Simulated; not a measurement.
# CrSe2, HSE06: a self-consistent calculation at fixed positions

Program: an electronic-structure code (development build), plane waves with its own PAW datasets. The cell is a known structure type with other elements put in, at an estimated volume. It was generated, and needn't be a real material.

## Input

Lengths are in Å, energies in eV and positions fractional. Keys for the starting density, mixing and convergence are left out.

```yaml
crystal:
  lattice:
    - [1.76289465, 3.05342195, 0.0]
    - [-1.76289465, 3.05342195, 0.0]
    - [0.0, 0.0, 5.68205784]
  atoms:
    - { symbol: Cr, position: [0.0, 0.0, 0.0], spin: 3.0 }
    - { symbol: Se, position: [0.33333, 0.33334, 0.2492], spin: 0.0 }
    - { symbol: Se, position: [0.66667, 0.66666, 0.7508], spin: 0.0 }
kpoints:
  mp_grid: { grid: [4, 4, 2], shift: [0, 0, 0] }
magnetization:
  spin_polarized: true
scf:
  occupations: { method: cold, width: 0.0244 }
hamiltonian:
  pseudopotentials: { kind: paw }
  xc: hse06
basis:
  ecutwfc: 420
```

## Result

The hybrid ran on the mesh above. Its free energy and density were then corrected to a 6×6×3 mesh, by adding the change that a PBE run showed between the two meshes.

- Free energy: -14319.3498 eV per cell, -4773.1166 eV per atom (its zero depends on the PAW datasets)
- Valence electrons: 46
- Spin: collinear
- Total spin moment of the cell: about 2.3 μB

Electrons near each atom are the smooth valence density's integral over a sphere (radii in Å: Cr 1.40, Se 1.40). The spheres may overlap, only waves up to 11 Å⁻¹ are summed, and the values aren't ionic charges. The spin moments are the program's own, from other spheres that don't overlap.

| Atom | Electrons | Spin moment, μB |
|---|---|---|
| Cr 1 | 13.46 | 2.86 |
| Se 2 | 15.05 | -0.29 |
| Se 3 | 15.05 | -0.29 |

Long-wave Fourier components of the smooth valence density, as its integral over the cell times exp(-iG·r), in electrons:

| h k l | d, Å | Re | Im |
|---|---|---|---|
| 0 0 1 | 5.682 | 12.4 | 0.00 |
| 1 0 0 | 3.053 | -1.53 | 0.00 |
| 0 1 0 | 3.053 | -1.53 | 0.00 |
| 1 1 0 | 3.053 | -1.53 | 0.00 |
| 0 0 2 | 2.841 | -11.9 | 0.00 |
| 1 0 1 | 2.690 | -8.87 | 0.00 |
| 1 0 -1 | 2.690 | 26.0 | 0.00 |
| 0 1 1 | 2.690 | -8.87 | 0.00 |
| 0 1 -1 | 2.690 | 26.0 | 0.00 |
| 1 1 1 | 2.690 | 26.0 | 0.00 |
| 1 1 -1 | 2.690 | -8.88 | 0.00 |
| 1 0 2 | 2.080 | 14.8 | 0.00 |
| 1 0 -2 | 2.080 | 15.1 | 0.00 |
| 0 1 2 | 2.080 | 14.8 | 0.00 |

This state isn't known to be the ground state.
